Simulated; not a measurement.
# CaNMn3, B3LYP5: a self-consistent calculation at fixed positions

Program: an electronic-structure code (development build), plane waves with its own PAW datasets. The cell is a known structure type with other elements put in, at an estimated volume. It was generated, and needn't be a real material.

## Input

Lengths are in Å, energies in eV and positions fractional. Keys for the starting density, mixing and convergence are left out.

```yaml
crystal:
  lattice:
    - [4.18678794, 0.0, 0.0]
    - [0.0, 4.18678794, 0.0]
    - [0.0, 0.0, 4.18678794]
  atoms:
    - { symbol: Ca, position: [0.0, 0.0, 0.0] }
    - { symbol: "N", position: [0.5, 0.5, 0.5] }
    - { symbol: Mn, position: [0.0, 0.5, 0.5], spin: 3.15 }
    - { symbol: Mn, position: [0.5, 0.0, 0.5], spin: 3.15 }
    - { symbol: Mn, position: [0.5, 0.5, 0.0], spin: 3.15 }
  symmetry: { detect: false, time_reversal: true }
kpoints:
  mp_grid: { grid: [3, 3, 3], shift: [0, 0, 0] }
magnetization:
  spin_polarized: true
scf:
  occupations: { method: fermi_dirac }
hamiltonian:
  pseudopotentials: { kind: paw }
  xc: b3lyp5
basis:
  ecutwfc: 420
```

## Result

The hybrid ran on the mesh above. Its free energy and density were then corrected to a 4×4×4 mesh, by adding the change that a BLYP run showed between the two meshes.

- Free energy: -13910.6589 eV per cell, -2782.1318 eV per atom (its zero depends on the PAW datasets)
- Valence electrons: 60
- k-points at the start of the run: 14
- Spin: collinear
- Total spin moment of the cell: about 3.2 μB

Electrons near each atom are the smooth valence density's integral over a sphere (radii in Å: Ca 1.40, N 1.02, Mn 1.40). The spheres may overlap, only waves up to 11 Å⁻¹ are summed, and the values aren't ionic charges. The spin moments are the program's own, from other spheres that don't overlap.

| Atom | Electrons | Spin moment, μB |
|---|---|---|
| Ca 1 | 8.73 | -0.09 |
| N 2 | 4.95 | -0.04 |
| Mn 3 | 14.44 | 3.40 |
| Mn 4 | 14.45 | 3.35 |
| Mn 5 | 14.42 | -3.40 |

Long-wave Fourier components of the smooth valence density, as its integral over the cell times exp(-iG·r), in electrons:

| h k l | d, Å | Re | Im |
|---|---|---|---|
| 0 0 1 | 4.187 | -9.12 | 0.00 |
| 0 1 0 | 4.187 | -9.13 | 0.00 |
| 1 0 0 | 4.187 | -9.15 | 0.00 |
| 0 1 1 | 2.961 | -1.42 | 0.00 |
| 0 1 -1 | 2.961 | -1.39 | 0.00 |
| 1 0 1 | 2.961 | -1.37 | 0.00 |
| 1 0 -1 | 2.961 | -1.40 | 0.00 |
| 1 1 0 | 2.961 | -1.48 | 0.00 |
| 1 -1 0 | 2.961 | -1.44 | 0.00 |
| 1 1 1 | 2.417 | 28.5 | 0.00 |
| 1 1 -1 | 2.417 | 28.5 | 0.00 |
| 1 -1 1 | 2.417 | 28.5 | 0.00 |
| 1 -1 -1 | 2.417 | 28.5 | 0.00 |
| 0 0 2 | 2.093 | 29.9 | 0.00 |

This state isn't known to be the ground state.
